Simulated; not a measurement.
# CsAuSi3Te3Cd3, a composed functional: a self-consistent calculation at fixed positions

Program: an electronic-structure code (development build), plane waves with its own PAW datasets. The cell is a stack of two films. It was generated, and needn't be a real material.

## Input

Lengths are in Å, energies in eV and positions fractional. Keys for the starting density, mixing and convergence are left out.

```yaml
crystal:
  lattice:
    - [4.676637, 0.148442, 0.094737]
    - [-0.148442, -4.441739, -0.076366]
    - [0.316464, 0.255096, 15.866461]
  atoms:
    - { symbol: Cs, position: [0.567995, 0.390031, 0.22893] }
    - { symbol: Au, position: [0.018026, 0.892044, 0.32174] }
    - { symbol: Si, position: [0.055615, 0.900665, 0.141958] }
    - { symbol: Si, position: [0.034737, 0.425088, 0.048909] }
    - { symbol: Si, position: [0.495762, 0.891117, 0.04219] }
    - { symbol: Te, position: [0.815917, 0.273414, 0.556362] }
    - { symbol: Te, position: [0.294283, 0.782754, 0.737062] }
    - { symbol: Te, position: [0.805563, 0.281939, 0.93355] }
    - { symbol: Cd, position: [0.310421, 0.265697, 0.443375] }
    - { symbol: Cd, position: [0.786848, 0.726041, 0.638017] }
    - { symbol: Cd, position: [0.283442, 0.272258, 0.828278] }
kpoints:
  mp_grid: { grid: [4, 4, 2], shift: [0.5, 0.5, 0.0] }
magnetization:
  spin_polarized: false
scf:
  occupations: { method: fermi_dirac }
  lower_state_search: "off"
hamiltonian:
  pseudopotentials: { kind: paw }
  xc: { exchange: rpbe, correlation: pbe }
basis:
  ecutwfc: 420
```

## Result

- Free energy: -66511.8224 eV per cell, -6046.5293 eV per atom (its zero depends on the PAW datasets)
- Energy extrapolated to zero smearing: -66511.7620 eV per cell
- Valence electrons: 148
- k-points at the start of the run: 16
- Spin: not polarised

Electrons near each atom are the smooth valence density's integral over a sphere (radii in Å: Cs 1.40, Au 1.40, Si 1.40, Te 1.40, Cd 1.40). The spheres may overlap, only waves up to 11 Å⁻¹ are summed, and the values aren't ionic charges.

| Atom | Electrons |
|---|---|
| Cs 1 | 6.74 |
| Au 2 | 17.74 |
| Si 3 | 3.08 |
| Si 4 | 3.41 |
| Si 5 | 2.92 |
| Te 6 | 14.33 |
| Te 7 | 14.27 |
| Te 8 | 14.36 |
| Cd 9 | 18.61 |
| Cd 10 | 18.98 |
| Cd 11 | 18.85 |

Long-wave Fourier components of the smooth valence density, as its integral over the cell times exp(-iG·r), in electrons:

| h k l | d, Å | Re | Im |
|---|---|---|---|
| 0 0 1 | 15.851 | -20.8 | 22.4 |
| 0 0 2 | 7.925 | -6.04 | 13.3 |
| 0 0 3 | 5.284 | 4.69 | 7.22 |
| 1 0 0 | 4.667 | 12.6 | -5.27 |
| 1 0 1 | 4.524 | -5.13 | -11.3 |
| 0 1 0 | 4.433 | 1.27 | -20.5 |
| 1 0 -1 | 4.431 | -4.55 | 5.83 |
| 0 1 -1 | 4.304 | -3.16 | 3.68 |
| 0 1 1 | 4.235 | -3.76 | -16.7 |
| 1 0 2 | 4.091 | 36.7 | 21.3 |
| 0 0 4 | 3.963 | -6.60 | -4.41 |
| 1 0 -2 | 3.955 | -34.3 | 19.3 |
| 0 1 -2 | 3.922 | -42.9 | -42.5 |
| 0 1 2 | 3.818 | 25.2 | -28.2 |

This state isn't known to be the ground state.
